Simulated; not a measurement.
# Yb3Se, PBE0: a self-consistent calculation at fixed positions

Program: an electronic-structure code (development build), plane waves with its own PAW datasets. The cell is a known structure type with other elements put in, then strained and with its atoms displaced. It was generated, and needn't be a real material.

## Input

Lengths are in Å, energies in eV and positions fractional. Keys for the starting density, mixing and convergence are left out.

```yaml
crystal:
  lattice:
    - [-0.035232, 3.877488, 4.026807]
    - [3.880589, 0.096782, 3.894793]
    - [4.114542, 3.979428, -0.137171]
  atoms:
    - { symbol: Yb, position: [0.247138, 0.216663, 0.251796] }
    - { symbol: Yb, position: [0.75217, 0.729706, 0.746689] }
    - { symbol: Yb, position: [0.503487, 0.479407, 0.485673] }
    - { symbol: Se, position: [0.969873, 0.041844, 0.972733] }
kpoints:
  mp_grid: { grid: [2, 3, 2], shift: [0, 0, 0] }
magnetization:
  spin_polarized: false
scf:
  occupations: { method: fermi_dirac }
hamiltonian:
  pseudopotentials: { kind: paw }
  xc: pbe0
basis:
  ecutwfc: 420
```

## Result

The hybrid ran on the mesh above. Its free energy and density were then corrected to a 4×4×4 mesh, by adding the change that a PBE run showed between the two meshes.

- Free energy: -46846.5150 eV per cell, -11711.6287 eV per atom (its zero depends on the PAW datasets)
- Valence electrons: 88
- k-points at the start of the run: 8
- Spin: not polarised

Electrons near each atom are the smooth valence density's integral over a sphere (radii in Å: Yb 1.40, Se 1.40). The spheres may overlap, only waves up to 11 Å⁻¹ are summed, and the values aren't ionic charges.

| Atom | Electrons |
|---|---|
| Yb 1 | 22.05 |
| Yb 2 | 22.07 |
| Yb 3 | 22.13 |
| Se 4 | 14.85 |

Long-wave Fourier components of the smooth valence density, as its integral over the cell times exp(-iG·r), in electrons:

| h k l | d, Å | Re | Im |
|---|---|---|---|
| 0 0 1 | 4.766 | -7.33 | 0.50 |
| 1 0 0 | 4.604 | -6.06 | 2.97 |
| 1 1 1 | 4.560 | -7.70 | -2.87 |
| 0 1 0 | 4.410 | -5.03 | -5.65 |
| 1 1 0 | 4.023 | -5.74 | -5.37 |
| 0 1 1 | 4.005 | -6.13 | -3.61 |
| 1 0 1 | 3.876 | -6.97 | 5.48 |
| 1 0 -1 | 2.938 | 59.5 | -1.71 |
| 1 1 2 | 2.858 | 57.1 | 13.1 |
| 2 1 1 | 2.793 | 56.6 | 11.3 |
| 0 1 -1 | 2.790 | 56.3 | 1.42 |
| 1 2 1 | 2.748 | 54.2 | 13.9 |
| 1 -1 0 | 2.718 | 55.1 | -3.06 |
| 0 1 2 | 2.490 | -4.80 | -3.77 |

This state isn't known to be the ground state.
